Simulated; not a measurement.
# Tm2Pt6, PBE: a self-consistent calculation at fixed positions

Program: an electronic-structure code (development build), plane waves with its own PAW datasets. The cell is a slab in vacuum. It was generated, and needn't be a real material.

## Input

Lengths are in Å, energies in eV and positions fractional. Keys for the starting density, mixing and convergence are left out.

```yaml
crystal:
  lattice:
    - [4.013488, 0.0, 0.0]
    - [0.010383, -4.196562, 0.0]
    - [0.0, 0.0, 18.652826]
  atoms:
    - { symbol: Tm, position: [0.005021, 0.027819, 0.160619] }
    - { symbol: Tm, position: [0.99717, 0.054682, 0.383213] }
    - { symbol: Pt, position: [0.485284, 0.546168, 0.168068] }
    - { symbol: Pt, position: [0.491874, 0.566209, 0.390792] }
    - { symbol: Pt, position: [0.499052, 0.029213, 0.057256] }
    - { symbol: Pt, position: [0.463077, 0.036869, 0.277052] }
    - { symbol: Pt, position: [0.988161, 0.501311, 0.050736] }
    - { symbol: Pt, position: [0.978521, 0.535479, 0.277303] }
kpoints:
  mp_grid: { grid: [5, 4, 1], shift: [0.0, 0.0, 0.0] }
magnetization:
  spin_polarized: false
scf:
  occupations: { method: fermi_dirac }
  lower_state_search: "off"
hamiltonian:
  pseudopotentials: { kind: paw }
  xc: pbe
basis:
  ecutwfc: 420
```

## Result

- Free energy: -100963.1513 eV per cell, -12620.3939 eV per atom (its zero depends on the PAW datasets)
- Energy extrapolated to zero smearing: -100962.6125 eV per cell
- Valence electrons: 154
- k-points at the start of the run: 11
- Spin: not polarised

Electrons near each atom are the smooth valence density's integral over a sphere (radii in Å: Tm 1.40, Pt 1.40). The spheres may overlap, only waves up to 11 Å⁻¹ are summed, and the values aren't ionic charges.

| Atom | Electrons |
|---|---|
| Tm 1 | 21.10 |
| Tm 2 | 21.00 |
| Pt 3 | 16.92 |
| Pt 4 | 16.89 |
| Pt 5 | 16.82 |
| Pt 6 | 16.98 |
| Pt 7 | 16.75 |
| Pt 8 | 16.95 |

Long-wave Fourier components of the smooth valence density, as its integral over the cell times exp(-iG·r), in electrons:

| h k l | d, Å | Re | Im |
|---|---|---|---|
| 0 0 1 | 18.653 | 17.7 | -108 |
| 0 0 2 | 9.326 | -18.3 | -5.78 |
| 0 0 3 | 6.218 | 15.5 | -31.9 |
| 0 0 4 | 4.663 | -22.5 | -9.26 |
| 0 1 0 | 4.197 | 9.45 | -2.39 |
| 0 1 1 | 4.094 | -1.13 | -9.71 |
| 0 1 -1 | 4.094 | 0.68 | 6.28 |
| 1 0 0 | 4.013 | 9.56 | -2.57 |
| 1 0 1 | 3.924 | -2.57 | -6.61 |
| 1 0 -1 | 3.924 | 2.93 | 7.51 |
| 0 1 2 | 3.827 | -3.03 | -2.62 |
| 0 1 -2 | 3.827 | -2.38 | -0.78 |
| 0 0 5 | 3.731 | 17.5 | -2.09 |
| 1 0 2 | 3.687 | -1.69 | 3.51 |

This state isn't known to be the ground state.
